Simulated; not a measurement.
# NaBa2AuO6, r2SCAN: a self-consistent calculation at fixed positions

Program: an electronic-structure code (development build), plane waves with its own PAW datasets. The cell is a known structure type with other elements put in, then strained and with its atoms displaced. It was generated, and needn't be a real material.

## Input

Lengths are in Å, energies in eV and positions fractional. Keys for the starting density, mixing and convergence are left out.

```yaml
crystal:
  lattice:
    - [-0.069304, 4.202455, 4.197869]
    - [4.078195, 0.055079, 4.073486]
    - [4.140301, 4.140179, -0.007027]
  atoms:
    - { symbol: Na, position: [0.521766, 0.483016, 0.488043] }
    - { symbol: Ba, position: [0.258495, 0.252508, 0.236206] }
    - { symbol: Ba, position: [0.767079, 0.723083, 0.764694] }
    - { symbol: Au, position: [0.018103, 0.013258, 0.961103] }
    - { symbol: O, position: [0.783678, 0.208977, 0.230838] }
    - { symbol: O, position: [0.245272, 0.750319, 0.223129] }
    - { symbol: O, position: [0.22503, 0.769513, 0.786785] }
    - { symbol: O, position: [0.763382, 0.231065, 0.785615] }
    - { symbol: O, position: [0.242308, 0.246379, 0.762472] }
    - { symbol: O, position: [0.787733, 0.768942, 0.203157] }
kpoints:
  mp_grid: { grid: [4, 4, 4], shift: [0.5, 0.0, 0.0] }
magnetization:
  spin_polarized: false
scf:
  occupations: { method: fermi_dirac }
  lower_state_search: "off"
hamiltonian:
  pseudopotentials: { kind: paw }
  xc: r2scan
basis:
  ecutwfc: 500
```

## Result

- Free energy: -29990.0216 eV per cell, -2999.0022 eV per atom (its zero depends on the PAW datasets)
- Energy extrapolated to zero smearing: -29989.8381 eV per cell
- Valence electrons: 84
- k-points at the start of the run: 32
- Spin: not polarised

Electrons near each atom are the smooth valence density's integral over a sphere (radii in Å: Na 1.40, Ba 1.40, Au 1.40, O 0.95). The spheres may overlap, only waves up to 11 Å⁻¹ are summed, and the values aren't ionic charges.

| Atom | Electrons |
|---|---|
| Na 1 | 8.66 |
| Ba 2 | 7.35 |
| Ba 3 | 7.36 |
| Au 4 | 19.47 |
| O 5 | 5.64 |
| O 6 | 5.60 |
| O 7 | 5.81 |
| O 8 | 5.76 |
| O 9 | 5.69 |
| O 10 | 5.63 |

Long-wave Fourier components of the smooth valence density, as its integral over the cell times exp(-iG·r), in electrons:

| h k l | d, Å | Re | Im |
|---|---|---|---|
| 1 0 0 | 4.881 | 11.9 | -0.89 |
| 0 0 1 | 4.785 | 14.0 | 3.01 |
| 1 1 1 | 4.774 | 11.3 | 0.25 |
| 0 1 0 | 4.690 | 9.53 | -2.01 |
| 1 0 1 | 4.143 | 21.4 | 2.10 |
| 0 1 1 | 4.142 | 21.5 | 3.63 |
| 1 1 0 | 4.136 | 21.2 | -0.73 |
| 1 0 -1 | 2.974 | 15.9 | -4.41 |
| 2 1 1 | 2.969 | 15.9 | -0.98 |
| 1 -1 0 | 2.931 | 15.7 | -1.81 |
| 1 1 2 | 2.928 | 15.9 | 5.38 |
| 0 1 -1 | 2.886 | 15.0 | -1.16 |
| 1 2 1 | 2.882 | 15.5 | 1.86 |
| 2 1 0 | 2.537 | 2.41 | -1.29 |

This state isn't known to be the ground state.
